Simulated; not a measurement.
# Cu2Al2Br8, PBE: a self-consistent calculation at fixed positions

Program: an electronic-structure code (development build), plane waves with its own PAW datasets. The cell is strained, with displaced atoms. It was generated, and needn't be a real material.

## Input

Lengths are in Å, energies in eV and positions fractional. Keys for the starting density, mixing and convergence are left out.

```yaml
crystal:
  lattice:
    - [5.889273, 0.012591, -0.006643]
    - [0.012591, 5.644331, -0.012319]
    - [-0.01229, -0.022791, 10.674371]
  atoms:
    - { symbol: Cu, position: [0.478912, 0.513345, 0.498355] }
    - { symbol: Cu, position: [0.503311, 0.484761, 0.996347] }
    - { symbol: Al, position: [0.506511, 0.004486, 0.250626] }
    - { symbol: Al, position: [0.01117, 0.483686, 0.741425] }
    - { symbol: Br, position: [0.731306, 0.236486, 0.378714] }
    - { symbol: Br, position: [0.229785, 0.254061, 0.634513] }
    - { symbol: Br, position: [0.247339, 0.759538, 0.367269] }
    - { symbol: Br, position: [0.78465, 0.765865, 0.633091] }
    - { symbol: Br, position: [0.737663, 0.772221, 0.121693] }
    - { symbol: Br, position: [0.220256, 0.745647, 0.859663] }
    - { symbol: Br, position: [0.258031, 0.234353, 0.129065] }
    - { symbol: Br, position: [0.762603, 0.247325, 0.866935] }
kpoints:
  mp_grid: { grid: [3, 3, 2], shift: [0.0, 0.5, 0.0] }
magnetization:
  spin_polarized: false
scf:
  occupations: { method: fermi_dirac }
  lower_state_search: "off"
hamiltonian:
  pseudopotentials: { kind: paw }
  xc: pbe
basis:
  ecutwfc: 420
```

## Result

- Free energy: -36600.5685 eV per cell, -3050.0474 eV per atom (its zero depends on the PAW datasets)
- Energy extrapolated to zero smearing: -36600.5685 eV per cell
- Valence electrons: 100
- k-points at the start of the run: 10
- Spin: not polarised

Electrons near each atom are the smooth valence density's integral over a sphere (radii in Å: Cu 1.40, Al 1.40, Br 1.40). The spheres may overlap, only waves up to 11 Å⁻¹ are summed, and the values aren't ionic charges.

| Atom | Electrons |
|---|---|
| Cu 1 | 18.34 |
| Cu 2 | 18.34 |
| Al 3 | 2.32 |
| Al 4 | 2.53 |
| Br 5 | 6.14 |
| Br 6 | 6.23 |
| Br 7 | 6.13 |
| Br 8 | 6.11 |
| Br 9 | 6.14 |
| Br 10 | 6.15 |
| Br 11 | 6.14 |
| Br 12 | 6.14 |

Long-wave Fourier components of the smooth valence density, as the integral over the cell of the density times exp(-iG·r), in electrons:

| h k l | d, Å | Re | Im |
|---|---|---|---|
| 0 0 1 | 10.674 | -0.20 | 1.27 |
| 1 0 0 | 5.889 | -32.8 | -2.04 |
| 0 1 0 | 5.644 | -32.3 | -0.38 |
| 0 0 2 | 5.337 | 28.1 | 0.93 |
| 1 0 -1 | 5.161 | -0.46 | -3.29 |
| 1 0 1 | 5.152 | -0.78 | 8.86 |
| 0 1 -1 | 4.999 | 0.07 | 1.44 |
| 0 1 1 | 4.981 | 0.23 | -7.17 |
| 1 1 0 | 4.084 | 30.4 | 4.40 |
| 1 -1 0 | 4.066 | 29.8 | 1.49 |
| 1 0 -2 | 3.959 | -32.2 | 1.09 |
| 1 0 2 | 3.950 | -32.4 | -1.73 |
| 0 1 -2 | 3.886 | -31.8 | 1.11 |
| 0 1 2 | 3.870 | -31.6 | -2.26 |

This state isn't known to be the ground state.
